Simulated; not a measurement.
# F6Mo2, PBEsol: a self-consistent calculation at fixed positions

Program: an electronic-structure code (development build), plane waves with its own PAW datasets. The cell matches entry 4124659 of the Crystallography Open Database, at 1.024 times its volume per atom.

## Input

Lengths are in Å, energies in eV and positions fractional. Keys for the starting density, mixing and convergence are left out.

```yaml
crystal:
  lattice:
    - [2.412253, -4.661679, 0.0]
    - [2.412253, -1.70671, -4.338019]
    - [5.710466, 0.0, 0.0]
  atoms:
    - { symbol: F, position: [0.38, 0.75, 0.75] }
    - { symbol: F, position: [0.12, 0.38, 0.75] }
    - { symbol: F, position: [0.75, 0.12, 0.75] }
    - { symbol: F, position: [0.62, 0.25, 0.25] }
    - { symbol: F, position: [0.88, 0.62, 0.25] }
    - { symbol: F, position: [0.25, 0.88, 0.25] }
    - { symbol: Mo, position: [0.0, 0.0, 0.0] }
    - { symbol: Mo, position: [0.5, 0.5, 0.5] }
kpoints:
  mp_grid: { grid: [4, 4, 4], shift: [0.0, 0.0, 0.5] }
magnetization:
  spin_polarized: false
scf:
  occupations: { method: fermi_dirac }
  lower_state_search: "off"
hamiltonian:
  pseudopotentials: { kind: paw }
  xc: pbesol
basis:
  ecutwfc: 420
```

## Result

- Free energy: -14596.5548 eV per cell, -1824.5693 eV per atom (its zero depends on the PAW datasets)
- Energy extrapolated to zero smearing: -14596.3746 eV per cell
- Valence electrons: 70
- k-points at the start of the run: 10
- Spin: not polarised

Electrons near each atom are the smooth valence density's integral over a sphere (radii in Å: F 0.96, Mo 1.40). The spheres may overlap, only waves up to 11 Å⁻¹ are summed, and the values aren't ionic charges.

| Atom | Electrons |
|---|---|
| F 1 | 6.71 |
| F 2 | 6.71 |
| F 3 | 6.71 |
| F 4 | 6.71 |
| F 5 | 6.71 |
| F 6 | 6.71 |
| Mo 7 | 12.74 |
| Mo 8 | 12.74 |

Long-wave Fourier components of the smooth valence density, as its integral over the cell times exp(-iG·r), in electrons:

| h k l | d, Å | Re | Im |
|---|---|---|---|
| 0 1 1 | 3.853 | 23.1 | 0.00 |
| 1 1 0 | 3.853 | 23.1 | 0.00 |
| 1 0 1 | 3.853 | 23.1 | 0.00 |
| 0 1 -1 | 2.837 | 10.5 | 0.00 |
| 1 0 -1 | 2.837 | 10.5 | 0.00 |
| 1 1 2 | 2.837 | 10.5 | 0.00 |
| 1 2 1 | 2.624 | -1.09 | 0.00 |
| 1 -1 0 | 2.624 | -1.09 | 0.00 |
| 2 1 1 | 2.624 | -1.09 | 0.00 |
| 0 0 2 | 2.420 | -16.3 | 0.00 |
| 1 2 0 | 2.307 | 22.3 | 0.00 |
| 1 2 2 | 2.307 | -22.3 | 0.00 |
| 1 -1 1 | 2.307 | -22.3 | 0.00 |
| 1 -1 -1 | 2.307 | 22.3 | 0.00 |

This state isn't known to be the ground state.
